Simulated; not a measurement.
# Cl10Pa2, PBE: a self-consistent calculation at fixed positions

Program: an electronic-structure code (development build), plane waves with its own PAW datasets. The cell is strained, with displaced atoms. It was generated, and needn't be a real material.

## Input

Lengths are in Å, energies in eV and positions fractional. Keys for the starting density, mixing and convergence are left out.

```yaml
crystal:
  lattice:
    - [4.020733, 5.726199, -0.004819]
    - [4.016167, -5.722992, -0.008838]
    - [2.252496, -0.001961, -8.135846]
  atoms:
    - { symbol: Cl, position: [0.28375, 0.706051, 0.753498] }
    - { symbol: Cl, position: [0.713001, 0.283674, 0.25427] }
    - { symbol: Cl, position: [0.376814, 0.253851, 0.664962] }
    - { symbol: Cl, position: [0.746011, 0.613407, 0.832392] }
    - { symbol: Cl, position: [0.61686, 0.750541, 0.335508] }
    - { symbol: Cl, position: [0.251947, 0.379439, 0.161917] }
    - { symbol: Cl, position: [0.122558, 0.869533, 0.436779] }
    - { symbol: Cl, position: [0.13341, 0.876224, 0.058993] }
    - { symbol: Cl, position: [0.873621, 0.128783, 0.564329] }
    - { symbol: Cl, position: [0.862947, 0.124611, 0.937379] }
    - { symbol: Pa, position: [0.071145, 0.928739, 0.749953] }
    - { symbol: Pa, position: [0.925594, 0.069128, 0.249175] }
kpoints:
  mp_grid: { grid: [3, 3, 3], shift: [0.0, 0.0, 0.0] }
magnetization:
  spin_polarized: false
scf:
  occupations: { method: fermi_dirac }
  lower_state_search: "off"
hamiltonian:
  pseudopotentials: { kind: paw }
  xc: pbe
basis:
  ecutwfc: 420
```

## Result

- Free energy: -38112.6621 eV per cell, -3176.0552 eV per atom (its zero depends on the PAW datasets)
- Energy extrapolated to zero smearing: -38112.6621 eV per cell
- Valence electrons: 96
- k-points at the start of the run: 14
- Spin: not polarised

Electrons near each atom are the smooth valence density's integral over a sphere (radii in Å: Cl 1.28, Pa 1.40). The spheres may overlap, only waves up to 11 Å⁻¹ are summed, and the values aren't ionic charges.

| Atom | Electrons |
|---|---|
| Cl 1 | 6.23 |
| Cl 2 | 6.25 |
| Cl 3 | 6.24 |
| Cl 4 | 6.22 |
| Cl 5 | 6.25 |
| Cl 6 | 6.23 |
| Cl 7 | 6.24 |
| Cl 8 | 6.24 |
| Cl 9 | 6.24 |
| Cl 10 | 6.24 |
| Pa 11 | 9.74 |
| Pa 12 | 9.77 |

Long-wave Fourier components of the smooth valence density, as its integral over the cell times exp(-iG·r), in electrons:

| h k l | d, Å | Re | Im |
|---|---|---|---|
| 0 0 1 | 8.132 | 0.12 | 0.32 |
| 1 0 0 | 6.416 | 22.6 | 0.17 |
| 0 1 0 | 6.410 | 22.7 | -0.15 |
| 1 -1 0 | 5.725 | 16.1 | 0.42 |
| 1 0 1 | 5.689 | 13.7 | -0.10 |
| 0 1 1 | 5.688 | -13.6 | -0.68 |
| 1 -1 -1 | 4.683 | -13.4 | -0.20 |
| 1 -1 1 | 4.679 | 12.7 | 0.27 |
| 1 0 -1 | 4.568 | -5.20 | -0.61 |
| 0 1 -1 | 4.564 | 4.72 | 0.59 |
| 0 0 2 | 4.066 | -19.3 | 0.35 |
| 1 1 1 | 3.928 | 0.22 | 0.16 |
| 1 1 0 | 3.871 | 28.3 | 0.64 |
| 0 1 2 | 3.842 | -11.1 | 0.01 |

This state isn't known to be the ground state.
